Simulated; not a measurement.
# Ba8H8Si8Sn8, r2SCAN: a self-consistent calculation at fixed positions

Program: an electronic-structure code (development build), plane waves with its own PAW datasets. The cell is disordered. It was generated, and needn't be a real material.

## Input

Lengths are in Å, energies in eV and positions fractional. Keys for the starting density, mixing and convergence are left out.

```yaml
crystal:
  lattice:
    - [8.98135, -0.591478, -1.355681]
    - [1.687835, 8.958864, -3.063316]
    - [-0.420073, 0.774695, 9.367477]
  atoms:
    - { symbol: Ba, position: [0.966239, 0.578798, 0.257697] }
    - { symbol: Ba, position: [0.527119, 0.423929, 0.429055] }
    - { symbol: Ba, position: [0.722295, 0.974202, 0.658779] }
    - { symbol: Ba, position: [0.022787, 0.274201, 0.666087] }
    - { symbol: Ba, position: [0.173687, 0.627292, 0.679179] }
    - { symbol: Ba, position: [0.26906, 0.341097, 0.05108] }
    - { symbol: Ba, position: [0.09537, 0.931282, 0.015827] }
    - { symbol: Ba, position: [0.76906, 0.209107, 0.132811] }
    - { symbol: H, position: [0.566131, 0.765312, 0.486081] }
    - { symbol: H, position: [0.453847, 0.895667, 0.849731] }
    - { symbol: H, position: [0.385115, 0.832879, 0.481761] }
    - { symbol: H, position: [0.01411, 0.844686, 0.418566] }
    - { symbol: H, position: [0.158128, 0.748573, 0.449138] }
    - { symbol: H, position: [0.150133, 0.111701, 0.860903] }
    - { symbol: H, position: [0.014189, 0.517101, 0.972743] }
    - { symbol: H, position: [0.268522, 0.380748, 0.497981] }
    - { symbol: Si, position: [0.846716, 0.394197, 0.937647] }
    - { symbol: Si, position: [0.473923, 0.734309, 0.648423] }
    - { symbol: Si, position: [0.494835, 0.100511, 0.886882] }
    - { symbol: Si, position: [0.558006, 0.44779, 0.983634] }
    - { symbol: Si, position: [0.835849, 0.904305, 0.241502] }
    - { symbol: Si, position: [0.837062, 0.561007, 0.539169] }
    - { symbol: Si, position: [0.759306, 0.1389, 0.429656] }
    - { symbol: Si, position: [0.10125, 0.281951, 0.353744] }
    - { symbol: Sn, position: [0.703265, 0.572028, 0.770995] }
    - { symbol: Sn, position: [0.440112, 0.754953, 0.996454] }
    - { symbol: Sn, position: [0.601444, 0.669554, 0.259935] }
    - { symbol: Sn, position: [0.4202, 0.325232, 0.709153] }
    - { symbol: Sn, position: [0.287193, 0.706242, 0.266274] }
    - { symbol: Sn, position: [0.702162, 0.859406, 0.956426] }
    - { symbol: Sn, position: [0.465779, 0.058588, 0.184942] }
    - { symbol: Sn, position: [0.263966, 0.96581, 0.686447] }
kpoints:
  mp_grid: { grid: [2, 2, 2], shift: [0.0, 0.0, 0.5] }
magnetization:
  spin_polarized: false
scf:
  occupations: { method: fermi_dirac, width: 0.0455 }
  lower_state_search: "off"
hamiltonian:
  pseudopotentials: { kind: paw }
  xc: r2scan
basis:
  ecutwfc: 500
```

## Result

- Free energy: -101258.0826 eV per cell, -3164.3151 eV per atom (its zero depends on the PAW datasets)
- Energy extrapolated to zero smearing: -101258.0242 eV per cell
- Valence electrons: 232
- k-points at the start of the run: 4
- Spin: not polarised

Electrons near each atom are the smooth valence density's integral over a sphere (radii in Å: Ba 1.40, H 0.66, Si 1.40, Sn 1.40). The spheres may overlap, only waves up to 11 Å⁻¹ are summed, and the values aren't ionic charges.

| Atom | Electrons |
|---|---|
| Ba 1 | 7.46 |
| Ba 2 | 7.46 |
| Ba 3 | 7.40 |
| Ba 4 | 7.42 |
| Ba 5 | 7.42 |
| Ba 6 | 7.42 |
| Ba 7 | 7.37 |
| Ba 8 | 7.48 |
| H 9 | 0.60 |
| H 10 | 0.60 |
| H 11 | 0.58 |
| H 12 | 0.52 |
| H 13 | 0.58 |
| H 14 | 0.64 |
| H 15 | 0.60 |
| H 16 | 0.59 |
| Si 17 | 3.17 |
| Si 18 | 3.25 |
| Si 19 | 3.20 |
| Si 20 | 3.11 |
| Si 21 | 3.06 |
| Si 22 | 3.09 |
| Si 23 | 3.12 |
| Si 24 | 2.91 |
| Sn 25 | 12.34 |
| Sn 26 | 12.34 |
| Sn 27 | 12.27 |
| Sn 28 | 12.23 |
| Sn 29 | 12.25 |
| Sn 30 | 12.36 |
| Sn 31 | 12.16 |
| Sn 32 | 12.22 |

Long-wave Fourier components of the smooth valence density, as its integral over the cell times exp(-iG·r), in electrons:

| h k l | d, Å | Re | Im |
|---|---|---|---|
| 0 1 0 | 9.252 | -4.26 | 24.5 |
| 0 0 1 | 8.989 | 19.6 | 3.98 |
| 1 0 0 | 8.861 | -41.5 | -1.15 |
| 0 1 -1 | 7.318 | 4.15 | 8.22 |
| 1 0 -1 | 6.907 | -15.1 | 4.02 |
| 1 1 0 | 6.810 | -4.57 | -17.2 |
| 1 1 -1 | 6.401 | -16.9 | 0.52 |
| 1 -1 0 | 6.056 | 0.32 | 7.26 |
| 1 0 1 | 5.846 | -9.42 | 9.57 |
| 0 1 1 | 5.828 | 27.4 | 12.1 |
| 1 -1 1 | 5.103 | 13.0 | 27.5 |
| 1 -1 -1 | 4.946 | -12.2 | -8.00 |
| 1 1 1 | 4.796 | -4.84 | -11.9 |
| 0 2 0 | 4.626 | -7.57 | 0.87 |

This state isn't known to be the ground state.
